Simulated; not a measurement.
# Ir4P2, a composed functional: a self-consistent calculation at fixed positions

Program: an electronic-structure code (development build), plane waves with its own PAW datasets. The cell is a crystal's, with a point defect. It was generated, and needn't be a real material.

## Input

Lengths are in Å, energies in eV and positions fractional. Keys for the starting density, mixing and convergence are left out.

```yaml
crystal:
  lattice:
    - [-2.794458, -0.002875, 2.795999]
    - [2.793674, -0.008168, 2.795215]
    - [-0.005293, 5.625803, -0.011043]
  atoms:
    - { symbol: Ir, position: [0.01425, 0.505855, 0.259475] }
    - { symbol: Ir, position: [0.495058, 0.992699, 0.776956] }
    - { symbol: P, position: [0.027394, 0.560885, 0.749558] }
    - { symbol: Ir, position: [0.49271, 0.067659, 0.223716] }
    - { symbol: P, position: [0.991393, 0.989, 0.980105] }
    - { symbol: Ir, position: [0.494794, 0.514901, 0.479712] }
kpoints:
  mp_grid: { grid: [5, 5, 3], shift: [0.0, 0.5, 0.0] }
magnetization:
  spin_polarized: false
scf:
  occupations: { method: fermi_dirac }
  lower_state_search: "off"
hamiltonian:
  pseudopotentials: { kind: paw }
  xc: { exchange: r2scan, correlation: pbe }
basis:
  ecutwfc: 500
```

## Result

- Free energy: -49300.9536 eV per cell, -8216.8256 eV per atom (its zero depends on the PAW datasets)
- Energy extrapolated to zero smearing: -49300.8690 eV per cell
- Valence electrons: 78
- k-points at the start of the run: 38
- Spin: not polarised

Electrons near each atom are the smooth valence density's integral over a sphere (radii in Å: Ir 1.40, P 1.39). The spheres may overlap, only waves up to 11 Å⁻¹ are summed, and the values aren't ionic charges.

| Atom | Electrons |
|---|---|
| Ir 1 | 16.51 |
| Ir 2 | 16.46 |
| P 3 | 5.02 |
| Ir 4 | 16.55 |
| P 5 | 5.76 |
| Ir 6 | 16.94 |

Long-wave Fourier components of the smooth valence density, as its integral over the cell times exp(-iG·r), in electrons:

| h k l | d, Å | Re | Im |
|---|---|---|---|
| 0 0 1 | 5.626 | -6.70 | -12.1 |
| 1 0 0 | 3.953 | -19.3 | -2.77 |
| 0 1 0 | 3.952 | -0.78 | -1.73 |
| 0 1 -1 | 3.240 | 21.7 | -12.8 |
| 1 0 -1 | 3.237 | 9.17 | 7.44 |
| 1 0 1 | 3.232 | 7.50 | -6.65 |
| 0 1 1 | 3.228 | 11.4 | 9.80 |
| 0 0 2 | 2.813 | -17.9 | 3.98 |
| 1 1 0 | 2.796 | -17.5 | 4.31 |
| 1 -1 0 | 2.794 | -17.5 | -2.74 |
| 1 1 -1 | 2.507 | -13.2 | -4.73 |
| 1 -1 1 | 2.504 | -12.0 | 3.59 |
| 1 -1 -1 | 2.501 | -6.06 | -6.97 |
| 1 1 1 | 2.500 | -5.16 | 6.63 |

This state isn't known to be the ground state.
